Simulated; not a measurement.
# Sr3Cr2O8, r2SCAN +U: a self-consistent calculation at fixed positions

Program: an electronic-structure code (development build), plane waves with its own PAW datasets. The cell is a slab in vacuum. It was generated, and needn't be a real material.

## Input

Lengths are in Å, energies in eV and positions fractional. Keys for the starting density, mixing and convergence are left out.

```yaml
crystal:
  lattice:
    - [7.183395, 0.0, 0.0]
    - [-1.916417, -5.290049, 0.0]
    - [0.0, 0.0, 21.56234733]
  atoms:
    - { symbol: Sr, position: [0.964537, 0.133702, 0.45569871] }
    - { symbol: Sr, position: [0.516199, 0.432527, 0.49084778] }
    - { symbol: Sr, position: [0.369153, 0.808055, 0.4128844] }
    - { symbol: Cr, position: [0.131014, 0.707642, 0.5460342] }
    - { symbol: Cr, position: [0.655392, 0.989315, 0.58595711] }
    - { symbol: O, position: [0.851678, 0.593057, 0.53119034] }
    - { symbol: O, position: [0.879815, 0.122371, 0.60579431] }
    - { symbol: O, position: [0.691099, 0.206722, 0.39420569] }
    - { symbol: O, position: [0.69728, 0.762567, 0.40283671] }
    - { symbol: O, position: [0.592777, 0.93252, 0.49696389] }
    - { symbol: O, position: [0.221768, 0.009117, 0.5098003] }
    - { symbol: O, position: [0.306892, 0.283118, 0.40816636] }
    - { symbol: O, position: [0.203682, 0.478204, 0.5241568] }
kpoints:
  mp_grid: { grid: [3, 4, 1], shift: [0.5, 0.0, 0.0] }
magnetization:
  spin_polarized: false
scf:
  occupations: { method: fermi_dirac }
  lower_state_search: "off"
hamiltonian:
  pseudopotentials: { kind: paw }
  xc: r2scan
  hubbard: { projectors: atomic, sites: [{ species: Cr, l: d, u_eff: 6.51 }] }
efield:
  axis: 3
  dipole_correction: true
basis:
  ecutwfc: 500
```

## Result

- Free energy: -21961.8709 eV per cell, -1689.3747 eV per atom (its zero depends on the PAW datasets)
- Energy extrapolated to zero smearing: -21961.6960 eV per cell
- Valence electrons: 106
- k-points at the start of the run: 7
- Spin: not polarised

Electrons near each atom are the smooth valence density's integral over a sphere (radii in Å: Sr 1.40, Cr 1.40, O 0.95). The spheres may overlap, only waves up to 11 Å⁻¹ are summed, and the values aren't ionic charges.

| Atom | Electrons |
|---|---|
| Sr 1 | 8.04 |
| Sr 2 | 8.14 |
| Sr 3 | 8.04 |
| Cr 4 | 14.70 |
| Cr 5 | 14.10 |
| O 6 | 5.55 |
| O 7 | 5.69 |
| O 8 | 5.32 |
| O 9 | 5.37 |
| O 10 | 5.59 |
| O 11 | 5.65 |
| O 12 | 5.50 |
| O 13 | 5.78 |

Eigenvalues of the Hubbard occupation matrices (for one spin):

- Cr 4 3d: 0.23 0.35 0.57 0.60 0.96
- Cr 5 3d: 0.04 0.36 0.47 0.73 0.99

Long-wave Fourier components of the smooth valence density, as its integral over the cell times exp(-iG·r), in electrons:

| h k l | d, Å | Re | Im |
|---|---|---|---|
| 0 0 1 | 21.562 | -95.7 | -1.74 |
| 0 0 2 | 10.781 | 68.8 | 1.54 |
| 0 0 3 | 7.187 | -35.2 | 1.48 |
| 1 0 0 | 6.754 | -4.66 | 4.08 |
| 1 0 1 | 6.445 | -0.31 | 5.69 |
| 1 0 -1 | 6.445 | 7.00 | -8.90 |
| 1 0 2 | 5.723 | 5.64 | -16.5 |
| 1 0 -2 | 5.723 | -5.66 | 7.37 |
| 0 0 4 | 5.391 | 6.20 | -6.69 |
| 0 1 0 | 5.290 | 14.7 | 5.41 |
| 0 1 1 | 5.138 | -14.7 | -2.65 |
| 0 1 -1 | 5.138 | -8.51 | -9.19 |
| 1 -1 0 | 5.090 | -10.3 | 15.5 |
| 1 -1 1 | 4.954 | 5.94 | -18.7 |

This state isn't known to be the ground state.
